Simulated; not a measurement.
# RuPd, PBE: a self-consistent calculation at fixed positions

Program: an electronic-structure code (development build), plane waves with its own PAW datasets. The cell is a known structure type with other elements put in, at an estimated volume. It was generated, and needn't be a real material.

## Input

Lengths are in Å, energies in eV and positions fractional. Keys for the starting density, mixing and convergence are left out.

```yaml
crystal:
  lattice:
    - [0.0, 2.475959, 2.475959]
    - [2.475959, 0.0, 2.475959]
    - [2.475959, 2.475959, 0.0]
  atoms:
    - { symbol: Ru, position: [0.0, 0.0, 0.0] }
    - { symbol: Pd, position: [0.5, 0.5, 0.5] }
kpoints:
  mp_grid: { grid: [6, 6, 6], shift: [0.0, 0.0, 0.0] }
magnetization:
  spin_polarized: false
scf:
  occupations: { method: gaussian, width: 0.0199 }
  lower_state_search: "off"
hamiltonian:
  pseudopotentials: { kind: paw }
  xc: pbe
basis:
  ecutwfc: 420
```

## Result

- Free energy: -12848.8875 eV per cell, -6424.4437 eV per atom (its zero depends on the PAW datasets)
- Energy extrapolated to zero smearing: -12848.8872 eV per cell
- Valence electrons: 34
- k-points at the start of the run: 16
- Spin: not polarised

Electrons near each atom are the smooth valence density's integral over a sphere (radii in Å: Ru 1.40, Pd 1.40). The spheres may overlap, only waves up to 11 Å⁻¹ are summed, and the values aren't ionic charges.

| Atom | Electrons |
|---|---|
| Ru 1 | 15.34 |
| Pd 2 | 17.72 |

Long-wave Fourier components of the smooth valence density, as its integral over the cell times exp(-iG·r), in electrons:

| h k l | d, Å | Re | Im |
|---|---|---|---|
| 0 0 1 | 2.859 | -1.92 | 0.00 |
| 0 1 0 | 2.859 | -1.92 | 0.00 |
| 1 0 0 | 2.859 | -1.92 | 0.00 |
| 1 1 1 | 2.859 | -1.92 | 0.00 |
| 0 1 1 | 2.476 | 17.5 | 0.00 |
| 1 0 1 | 2.476 | 17.5 | 0.00 |
| 1 1 0 | 2.476 | 17.5 | 0.00 |
| 0 1 -1 | 1.751 | 10.4 | 0.00 |
| 1 0 -1 | 1.751 | 10.4 | 0.00 |
| 1 1 2 | 1.751 | 10.4 | 0.00 |
| 1 -1 0 | 1.751 | 10.4 | 0.00 |
| 1 2 1 | 1.751 | 10.4 | 0.00 |
| 2 1 1 | 1.751 | 10.4 | 0.00 |
| 0 1 2 | 1.493 | -1.07 | 0.00 |

This state isn't known to be the ground state.
